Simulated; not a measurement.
# Lu4P4Nd2In2, a composed functional: a self-consistent calculation at fixed positions

Program: an electronic-structure code (development build), plane waves with its own PAW datasets. The cell is a known structure type with other elements put in, at an estimated volume. It was generated, and needn't be a real material.

## Input

Lengths are in Å, energies in eV and positions fractional. Keys for the starting density, mixing and convergence are left out.

```yaml
crystal:
  lattice:
    - [0.0, 0.0, 6.459373]
    - [6.480427, 0.0, 0.0]
    - [3.240214, 7.259326, -3.229687]
  atoms:
    - { symbol: Lu, position: [0.82266, 0.41528, 0.64532] }
    - { symbol: Lu, position: [0.17734, 0.58472, 0.35468] }
    - { symbol: Lu, position: [0.67734, 0.0606, 0.35468] }
    - { symbol: Lu, position: [0.32266, 0.9394, 0.64532] }
    - { symbol: P, position: [0.59868, 0.6155, 0.19736] }
    - { symbol: P, position: [0.40132, 0.3845, 0.80264] }
    - { symbol: P, position: [0.90132, 0.81286, 0.80264] }
    - { symbol: P, position: [0.09868, 0.18714, 0.19736] }
    - { symbol: Nd, position: [0.25, 0.0, 0.0] }
    - { symbol: Nd, position: [0.75, 0.0, 0.0] }
    - { symbol: In, position: [0.75, 0.5, 0.0] }
    - { symbol: In, position: [0.25, 0.5, 0.0] }
kpoints:
  mp_grid: { grid: [3, 3, 3], shift: [0.0, 0.0, 0.5] }
magnetization:
  spin_polarized: false
scf:
  occupations: { method: fermi_dirac }
  lower_state_search: "off"
hamiltonian:
  pseudopotentials: { kind: paw }
  xc: { exchange: { b88: 0.89, rpbe: 0.11 }, correlation: pbe }
basis:
  ecutwfc: 420
```

## Result

- Free energy: -88037.1835 eV per cell, -7336.4320 eV per atom (its zero depends on the PAW datasets)
- Energy extrapolated to zero smearing: -88036.6366 eV per cell
- Valence electrons: 174
- k-points at the start of the run: 8
- Spin: not polarised

Electrons near each atom are the smooth valence density's integral over a sphere (radii in Å: Lu 1.40, P 1.39, Nd 1.40, In 1.40). The spheres may overlap, only waves up to 11 Å⁻¹ are summed, and the values aren't ionic charges.

| Atom | Electrons |
|---|---|
| Lu 1 | 22.67 |
| Lu 2 | 22.67 |
| Lu 3 | 22.67 |
| Lu 4 | 22.67 |
| P 5 | 4.51 |
| P 6 | 4.51 |
| P 7 | 4.51 |
| P 8 | 4.51 |
| Nd 9 | 11.77 |
| Nd 10 | 11.77 |
| In 11 | 11.71 |
| In 12 | 11.71 |

Long-wave Fourier components of the smooth valence density, as its integral over the cell times exp(-iG·r), in electrons:

| h k l | d, Å | Re | Im |
|---|---|---|---|
| 0 0 1 | 7.259 | -3.38 | 0.00 |
| 0 1 0 | 5.918 | 0.64 | 0.00 |
| 0 1 1 | 5.918 | 0.64 | 0.00 |
| 0 1 -1 | 3.878 | -6.05 | 0.00 |
| 0 1 2 | 3.878 | -6.05 | 0.00 |
| 1 1 1 | 3.870 | 51.0 | 0.00 |
| 1 -1 0 | 3.870 | -51.0 | 0.00 |
| 1 1 -1 | 3.870 | -51.0 | 0.00 |
| 1 -1 -2 | 3.870 | 51.0 | 0.00 |
| 0 0 2 | 3.630 | 6.85 | 0.00 |
| 0 2 1 | 3.240 | -47.6 | 0.00 |
| 2 0 -1 | 3.230 | 49.3 | 0.00 |
| 0 2 0 | 2.959 | 66.6 | 0.00 |
| 0 2 2 | 2.959 | 66.6 | 0.00 |

This state isn't known to be the ground state.
